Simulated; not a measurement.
# Sr2Zr2F8, PBE: a self-consistent calculation at fixed positions

Program: an electronic-structure code (development build), plane waves with its own PAW datasets. The cell is a known structure type with other elements put in, at an estimated volume. It was generated, and needn't be a real material.

## Input

Lengths are in Å, energies in eV and positions fractional. Keys for the starting density, mixing and convergence are left out.

```yaml
crystal:
  lattice:
    - [4.004913, 0.0, 0.0]
    - [2.002457, -7.368959, 0.0]
    - [0.0, 0.0, -5.735255]
  atoms:
    - { symbol: Sr, position: [0.34183, 0.31634, 0.95382] }
    - { symbol: Sr, position: [0.65817, 0.68366, 0.45382] }
    - { symbol: Zr, position: [0.9165, 0.167, 0.4052] }
    - { symbol: Zr, position: [0.0835, 0.833, 0.9052] }
    - { symbol: F, position: [0.8398, 0.3204, 0.687] }
    - { symbol: F, position: [0.1602, 0.6796, 0.187] }
    - { symbol: F, position: [0.0327, 0.9346, 0.5709] }
    - { symbol: F, position: [0.9673, 0.0654, 0.0709] }
    - { symbol: F, position: [0.7999, 0.4002, 0.2131] }
    - { symbol: F, position: [0.2001, 0.5998, 0.7131] }
    - { symbol: F, position: [0.4157, 0.1686, 0.387] }
    - { symbol: F, position: [0.5843, 0.8314, 0.887] }
kpoints:
  mp_grid: { grid: [5, 3, 3], shift: [0.0, 0.0, 0.0] }
magnetization:
  spin_polarized: false
scf:
  occupations: { method: cold, width: 0.0611 }
  lower_state_search: "off"
hamiltonian:
  pseudopotentials: { kind: paw }
  xc: pbe
basis:
  ecutwfc: 420
```

## Result

- Free energy: -21934.1151 eV per cell, -1827.8429 eV per atom (its zero depends on the PAW datasets)
- Energy extrapolated to zero smearing: -21934.1165 eV per cell
- Valence electrons: 100
- k-points at the start of the run: 16
- Spin: not polarised

Electrons near each atom are the smooth valence density's integral over a sphere (radii in Å: Sr 1.40, Zr 1.40, F 0.96). The spheres may overlap, only waves up to 11 Å⁻¹ are summed, and the values aren't ionic charges.

| Atom | Electrons |
|---|---|
| Sr 1 | 8.07 |
| Sr 2 | 8.07 |
| Zr 3 | 10.98 |
| Zr 4 | 10.98 |
| F 5 | 6.79 |
| F 6 | 6.79 |
| F 7 | 6.83 |
| F 8 | 6.83 |
| F 9 | 6.78 |
| F 10 | 6.78 |
| F 11 | 6.83 |
| F 12 | 6.83 |

Long-wave Fourier components of the smooth valence density, as its integral over the cell times exp(-iG·r), in electrons:

| h k l | d, Å | Re | Im |
|---|---|---|---|
| 0 1 0 | 7.369 | 5.87 | 0.00 |
| 0 1 1 | 4.526 | -10.6 | 6.88 |
| 0 1 -1 | 4.526 | 10.6 | 6.88 |
| 1 0 0 | 3.865 | 18.1 | 0.00 |
| 1 1 0 | 3.865 | 18.1 | 0.00 |
| 0 2 0 | 3.684 | -16.9 | 0.00 |
| 1 0 1 | 3.205 | 4.96 | -8.21 |
| 1 0 -1 | 3.205 | -4.96 | -8.21 |
| 1 1 1 | 3.205 | -4.96 | 8.21 |
| 1 1 -1 | 3.205 | 4.96 | 8.21 |
| 1 2 0 | 3.104 | -1.42 | 0.00 |
| 1 -1 0 | 3.104 | -1.42 | 0.00 |
| 0 2 1 | 3.100 | -15.3 | 14.7 |
| 0 2 -1 | 3.100 | 15.3 | 14.7 |

This state isn't known to be the ground state.
